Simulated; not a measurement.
# TeCu2Na2O6, PBE: a self-consistent calculation at fixed positions

Program: an electronic-structure code (development build), plane waves with its own PAW datasets. The cell is a slab in vacuum. It was generated, and needn't be a real material.

## Input

Lengths are in Å, energies in eV and positions fractional. Keys for the starting density, mixing and convergence are left out.

```yaml
crystal:
  lattice:
    - [8.801451, 0.0, 0.0]
    - [-0.480925, 5.213436, 0.0]
    - [0.0, 0.0, 11.119134]
  atoms:
    - { symbol: Te, position: [0.348604, 0.713845, 0.227896] }
    - { symbol: Cu, position: [0.060945, 0.599868, 0.037677] }
    - { symbol: Cu, position: [0.214147, 0.165257, 0.125882] }
    - { symbol: Na, position: [0.56422, 0.154602, 0.039949] }
    - { symbol: Na, position: [0.725306, 0.629249, 0.138488] }
    - { symbol: O, position: [0.825189, 0.284106, 0.015414] }
    - { symbol: O, position: [0.339456, 0.878451, 0.079185] }
    - { symbol: O, position: [0.473267, 0.420523, 0.16041] }
    - { symbol: O, position: [0.983894, 0.884295, 0.105167] }
    - { symbol: O, position: [0.146216, 0.48527, 0.208171] }
    - { symbol: O, position: [0.535084, 0.909306, 0.260596] }
kpoints:
  mp_grid: { grid: [2, 4, 1], shift: [0.5, 0.5, 0.0] }
magnetization:
  spin_polarized: false
scf:
  occupations: { method: fermi_dirac }
  lower_state_search: "off"
hamiltonian:
  pseudopotentials: { kind: paw }
  xc: pbe
basis:
  ecutwfc: 420
```

## Result

- Free energy: -26595.7557 eV per cell, -2417.7960 eV per atom (its zero depends on the PAW datasets)
- Energy extrapolated to zero smearing: -26595.5465 eV per cell
- Valence electrons: 108
- k-points at the start of the run: 4
- Spin: not polarised

Electrons near each atom are the smooth valence density's integral over a sphere (radii in Å: Te 1.40, Cu 1.40, Na 1.40, O 0.95). The spheres may overlap, only waves up to 11 Å⁻¹ are summed, and the values aren't ionic charges.

| Atom | Electrons |
|---|---|
| Te 1 | 14.63 |
| Cu 2 | 18.32 |
| Cu 3 | 18.26 |
| Na 4 | 8.37 |
| Na 5 | 8.22 |
| O 6 | 5.29 |
| O 7 | 5.70 |
| O 8 | 5.52 |
| O 9 | 5.38 |
| O 10 | 5.53 |
| O 11 | 5.57 |

Long-wave Fourier components of the smooth valence density, as its integral over the cell times exp(-iG·r), in electrons:

| h k l | d, Å | Re | Im |
|---|---|---|---|
| 0 0 1 | 11.119 | 67.0 | -65.1 |
| 1 0 0 | 8.764 | 0.84 | -28.1 |
| 1 0 1 | 6.883 | -11.2 | -3.31 |
| 1 0 -1 | 6.883 | 35.9 | -21.4 |
| 0 0 2 | 5.560 | 5.29 | -58.7 |
| 0 1 0 | 5.213 | -7.58 | 8.69 |
| 0 1 1 | 4.720 | 4.63 | 0.80 |
| 0 1 -1 | 4.720 | -15.7 | -5.60 |
| 1 0 2 | 4.695 | 2.94 | 5.85 |
| 1 0 -2 | 4.695 | 40.0 | 15.8 |
| 1 -1 0 | 4.673 | -16.2 | -4.83 |
| 2 0 0 | 4.382 | -0.30 | -10.4 |
| 1 1 0 | 4.310 | -11.3 | 0.21 |
| 1 -1 1 | 4.308 | -7.48 | -15.3 |

This state isn't known to be the ground state.
